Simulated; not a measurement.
# Se2TlNi2ScF3, r2SCAN: a self-consistent calculation at fixed positions

Program: an electronic-structure code (development build), plane waves with its own PAW datasets. The cell is a stack of two films. It was generated, and needn't be a real material.

## Input

Lengths are in Å, energies in eV and positions fractional. Keys for the starting density, mixing and convergence are left out.

```yaml
crystal:
  lattice:
    - [3.989331, -0.002438, -0.001592]
    - [0.017482, -3.994505, 0.004072]
    - [-0.00444, -0.011372, 11.150521]
  atoms:
    - { symbol: Se, position: [0.539962, 0.347388, 0.521582] }
    - { symbol: Se, position: [0.610297, 0.298576, 0.20863] }
    - { symbol: Tl, position: [0.178668, 0.865169, 0.349311] }
    - { symbol: Ni, position: [0.139975, 0.334383, 0.071079], spin: 2.0 }
    - { symbol: Ni, position: [0.621896, 0.843251, 0.073327], spin: -2.0 }
    - { symbol: Sc, position: [0.69819, 0.306861, 0.924478] }
    - { symbol: F, position: [0.477618, 0.584144, 0.757239] }
    - { symbol: F, position: [0.004073, 0.764328, 0.832108] }
    - { symbol: F, position: [0.277381, 0.05759, 0.665133] }
kpoints:
  mp_grid: { grid: [5, 5, 2], shift: [0.5, 0.5, 0.5] }
magnetization:
  spin_polarized: true
scf:
  occupations: { method: fermi_dirac }
hamiltonian:
  pseudopotentials: { kind: paw }
  xc: r2scan
basis:
  ecutwfc: 500
```

## Result

- Free energy: -38671.0174 eV per cell, -4296.7797 eV per atom (its zero depends on the PAW datasets)
- Energy extrapolated to zero smearing: -38670.9267 eV per cell
- Valence electrons: 113
- k-points at the start of the run: 25
- Spin: collinear
- Total spin moment of the cell: about -1.1 μB

Electrons near each atom are the smooth valence density's integral over a sphere (radii in Å: Se 1.40, Tl 1.40, Ni 1.38, Sc 1.40, F 0.96). The spheres may overlap, only waves up to 11 Å⁻¹ are summed, and the values aren't ionic charges. The spin moments are the program's own, from other spheres that don't overlap.

| Atom | Electrons | Spin moment, μB |
|---|---|---|
| Se 1 | 14.49 | -0.14 |
| Se 2 | 15.08 | -0.04 |
| Tl 3 | 11.21 | -0.01 |
| Ni 4 | 17.48 | -0.42 |
| Ni 5 | 17.47 | -0.47 |
| Sc 6 | 9.35 | 0.12 |
| F 7 | 6.57 | -0.20 |
| F 8 | 6.58 | -0.06 |
| F 9 | 6.50 | 0.02 |

Long-wave Fourier components of the smooth valence density, as its integral over the cell times exp(-iG·r), in electrons:

| h k l | d, Å | Re | Im |
|---|---|---|---|
| 0 0 1 | 11.150 | 22.5 | -14.5 |
| 0 0 2 | 5.575 | 10.2 | -19.1 |
| 0 1 0 | 3.994 | -6.09 | -16.0 |
| 1 0 0 | 3.989 | -22.5 | 2.15 |
| 0 1 1 | 3.763 | -10.2 | -2.68 |
| 0 1 -1 | 3.758 | 6.54 | 4.25 |
| 1 0 -1 | 3.757 | 3.68 | 8.79 |
| 1 0 1 | 3.755 | 10.7 | 14.0 |
| 0 0 3 | 3.717 | -5.13 | -16.9 |
| 0 1 2 | 3.250 | -19.0 | -9.41 |
| 1 0 -2 | 3.245 | -2.97 | -10.0 |
| 0 1 -2 | 3.244 | 11.3 | -11.2 |
| 1 0 2 | 3.243 | -2.09 | 19.7 |
| 1 1 0 | 2.830 | 5.71 | 4.30 |

This state isn't known to be the ground state.
